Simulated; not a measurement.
# Rb2Ga14, r2SCAN: a self-consistent calculation at fixed positions

Program: an electronic-structure code (development build), plane waves with its own PAW datasets. The cell matches entry 2106106 of the Crystallography Open Database, at 1.020 times its volume per atom.

## Input

Lengths are in Å, energies in eV and positions fractional. Keys for the starting density, mixing and convergence are left out.

```yaml
crystal:
  lattice:
    - [3.32335837, 1.91873859, 9.5864945]
    - [-3.32335837, 1.91873859, 9.5864945]
    - [0.0, -3.83748724, 9.5864945]
  atoms:
    - { symbol: Rb, position: [0.1947, 0.1947, 0.1947] }
    - { symbol: Rb, position: [0.8053, 0.8053, 0.8053] }
    - { symbol: Ga, position: [0.1826, 0.5789, 0.1826] }
    - { symbol: Ga, position: [0.1826, 0.1826, 0.5789] }
    - { symbol: Ga, position: [0.5789, 0.1826, 0.1826] }
    - { symbol: Ga, position: [0.8174, 0.4211, 0.8174] }
    - { symbol: Ga, position: [0.4211, 0.8174, 0.8174] }
    - { symbol: Ga, position: [0.8174, 0.8174, 0.4211] }
    - { symbol: Ga, position: [0.456, 0.456, 0.456] }
    - { symbol: Ga, position: [0.544, 0.544, 0.544] }
    - { symbol: Ga, position: [0.2169, 0.798, 0.2169] }
    - { symbol: Ga, position: [0.2169, 0.2169, 0.798] }
    - { symbol: Ga, position: [0.798, 0.2169, 0.2169] }
    - { symbol: Ga, position: [0.7831, 0.202, 0.7831] }
    - { symbol: Ga, position: [0.202, 0.7831, 0.7831] }
    - { symbol: Ga, position: [0.7831, 0.7831, 0.202] }
kpoints:
  mp_grid: { grid: [3, 3, 3], shift: [0.0, 0.0, 0.0] }
magnetization:
  spin_polarized: false
scf:
  occupations: { method: fermi_dirac }
  lower_state_search: "off"
hamiltonian:
  pseudopotentials: { kind: paw }
  xc: r2scan
basis:
  ecutwfc: 500
```

## Result

- Free energy: -59622.2576 eV per cell, -3726.3911 eV per atom (its zero depends on the PAW datasets)
- Energy extrapolated to zero smearing: -59622.2239 eV per cell
- Valence electrons: 200
- k-points at the start of the run: 6
- Spin: not polarised

Electrons near each atom are the smooth valence density's integral over a sphere (radii in Å: Rb 1.40, Ga 1.40). The spheres may overlap, only waves up to 11 Å⁻¹ are summed, and the values aren't ionic charges.

| Atom | Electrons |
|---|---|
| Rb 1 | 7.52 |
| Rb 2 | 7.52 |
| Ga 3 | 12.20 |
| Ga 4 | 12.20 |
| Ga 5 | 12.20 |
| Ga 6 | 12.20 |
| Ga 7 | 12.20 |
| Ga 8 | 12.20 |
| Ga 9 | 12.03 |
| Ga 10 | 12.03 |
| Ga 11 | 12.01 |
| Ga 12 | 12.01 |
| Ga 13 | 12.01 |
| Ga 14 | 12.01 |
| Ga 15 | 12.01 |
| Ga 16 | 12.01 |

Long-wave Fourier components of the smooth valence density, as its integral over the cell times exp(-iG·r), in electrons:

| h k l | d, Å | Re | Im |
|---|---|---|---|
| 1 1 1 | 9.586 | 47.8 | 0.00 |
| 0 0 1 | 5.644 | -2.57 | 0.00 |
| 1 0 0 | 5.644 | -2.57 | 0.00 |
| 0 1 0 | 5.644 | -2.57 | 0.00 |
| 1 0 1 | 5.344 | 21.9 | 0.00 |
| 0 1 1 | 5.344 | 21.9 | 0.00 |
| 1 1 0 | 5.344 | 21.9 | 0.00 |
| 2 2 2 | 4.793 | -9.95 | 0.00 |
| 2 1 1 | 4.494 | 0.98 | 0.00 |
| 1 1 2 | 4.494 | 0.98 | 0.00 |
| 1 2 1 | 4.494 | 0.98 | 0.00 |
| 2 1 2 | 4.069 | -21.7 | 0.00 |
| 2 2 1 | 4.069 | -21.7 | 0.00 |
| 1 2 2 | 4.069 | -21.7 | 0.00 |

This state isn't known to be the ground state.
